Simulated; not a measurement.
# MoSi2, HSE06 with spin-orbit coupling: a self-consistent calculation at fixed positions

Program: an electronic-structure code (development build), plane waves with its own PAW datasets. The cell is a known structure type with other elements put in, then strained and with its atoms displaced. It was generated, and needn't be a real material.

## Input

Lengths are in Å, energies in eV and positions fractional. Keys for the starting density, mixing and convergence are left out.

```yaml
crystal:
  lattice:
    - [3.677567, 0.014254, 0.019459]
    - [-1.826439, 3.175561, -0.046004]
    - [0.01986, -0.042751, 3.776682]
  atoms:
    - { symbol: Mo, position: [0.98447, 0.053166, 0.997985] }
    - { symbol: Si, position: [0.31061, 0.644795, 0.471054] }
    - { symbol: Si, position: [0.657153, 0.333585, 0.48514] }
kpoints:
  mp_grid: { grid: [3, 3, 3], shift: [0, 0, 0] }
magnetization:
  noncollinear: true
  spin_orbit: true
scf:
  occupations: { method: fermi_dirac, width: 0.0987 }
hamiltonian:
  pseudopotentials: { kind: paw_fr }
  xc: hse06
basis:
  ecutwfc: 420
```

## Result

The hybrid ran on the mesh above. Its free energy and density were then corrected to a 6×6×5 mesh, by adding the change that a PBE run showed between the two meshes.

- Free energy: -6226.3996 eV per cell, -2075.4665 eV per atom (its zero depends on the PAW datasets)
- Valence electrons: 22
- k-points at the start of the run: 14
- Spin: spinor wavefunctions, with every site's spin moment under 0.01 μB

Electrons near each atom are the smooth valence density's integral over a sphere (radii in Å: Mo 1.40, Si 1.40). The spheres may overlap, only waves up to 11 Å⁻¹ are summed, and the values aren't ionic charges.

| Atom | Electrons |
|---|---|
| Mo 1 | 12.56 |
| Si 2 | 4.27 |
| Si 3 | 4.25 |

Long-wave Fourier components of the smooth valence density, as its integral over the cell times exp(-iG·r), in electrons:

| h k l | d, Å | Re | Im |
|---|---|---|---|
| 0 0 1 | 3.776 | 5.81 | -0.41 |
| 1 0 0 | 3.195 | 6.99 | 0.68 |
| 0 1 0 | 3.182 | 6.25 | -2.87 |
| 1 -1 0 | 3.173 | 6.19 | 3.46 |
| 0 1 -1 | 2.461 | 6.23 | -2.09 |
| 1 -1 1 | 2.454 | 5.94 | 2.67 |
| 1 0 -1 | 2.442 | 6.43 | 0.50 |
| 1 0 1 | 2.436 | 6.30 | 0.73 |
| 0 1 1 | 2.406 | 6.04 | -1.75 |
| 1 -1 -1 | 2.405 | 5.67 | 2.36 |
| 0 0 2 | 1.888 | 3.85 | 0.12 |
| 1 1 0 | 1.844 | 3.37 | -0.91 |
| 2 -1 0 | 1.839 | 2.91 | 1.83 |
| 1 -2 0 | 1.831 | 2.34 | 2.52 |

A later search on this cell and these settings reached a lower state, so the state above isn't the ground state.
